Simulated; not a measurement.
# OSBH3, PBE: a self-consistent calculation at fixed positions

Program: an electronic-structure code (development build), plane waves with its own PAW datasets. The system is an isolated atom, molecule or cluster in a periodic box.

## Input

Lengths are in Å, energies in eV and positions fractional. Keys for the starting density, mixing and convergence are left out.

```yaml
crystal:
  lattice:
    - [11.288328, 0.0, 0.0]
    - [0.0, 13.801353, 0.0]
    - [0.0, 0.0, 11.339415]
  atoms:
    - { symbol: O, position: [0.451769739, 0.395444311, 0.471180246] }
    - { symbol: S, position: [0.569240892, 0.464898684, 0.428818392] }
    - { symbol: B, position: [0.506016901, 0.579156943, 0.503958857] }
    - { symbol: H, position: [0.484614544, 0.352324144, 0.53833576] }
    - { symbol: H, position: [0.430759108, 0.570794926, 0.571181608] }
    - { symbol: H, position: [0.550484094, 0.647675856, 0.487795408] }
kpoints:
  mp_grid: { grid: [1, 1, 1], shift: [0.0, 0.0, 0.0] }
magnetization:
  spin_polarized: false
scf:
  occupations: { method: cold, width: 0.1044 }
  lower_state_search: "off"
hamiltonian:
  pseudopotentials: { kind: paw }
  xc: pbe
basis:
  ecutwfc: 420
```

## Result

- Free energy: -1671.2941 eV per cell, -278.5490 eV per atom (its zero depends on the PAW datasets)
- Energy extrapolated to zero smearing: -1671.2941 eV per cell
- Valence electrons: 18
- k-points at the start of the run: 1
- Spin: not polarised

Electrons near each atom are the smooth valence density's integral over a sphere (radii in Å: O 0.95, S 1.32, B 1.15, H 0.66). The spheres may overlap, only waves up to 11 Å⁻¹ are summed, and the values aren't ionic charges.

| Atom | Electrons |
|---|---|
| O 1 | 5.79 |
| S 2 | 5.64 |
| B 3 | 3.24 |
| H 4 | 0.89 |
| H 5 | 0.82 |
| H 6 | 0.88 |

Long-wave Fourier components of the smooth valence density, as its integral over the cell times exp(-iG·r), in electrons:

| h k l | d, Å | Re | Im |
|---|---|---|---|
| 0 1 0 | 13.801 | -14.9 | -3.04 |
| 0 0 1 | 11.339 | -16.4 | -2.95 |
| 1 0 0 | 11.288 | -16.3 | 0.47 |
| 0 1 1 | 8.761 | 12.3 | 5.44 |
| 0 1 -1 | 8.761 | 14.8 | 0.17 |
| 1 1 0 | 8.738 | 12.6 | 2.07 |
| 1 -1 0 | 8.738 | 14.2 | -3.40 |
| 1 0 1 | 8.000 | 15.7 | 2.35 |
| 1 0 -1 | 8.000 | 14.0 | -2.80 |
| 1 1 1 | 6.921 | -11.2 | -4.32 |
| 1 1 -1 | 6.921 | -11.6 | 0.11 |
| 1 -1 1 | 6.921 | -15.0 | 0.58 |
| 1 -1 -1 | 6.921 | -11.1 | 5.33 |
| 0 2 0 | 6.901 | 7.60 | 4.77 |

This state isn't known to be the ground state.
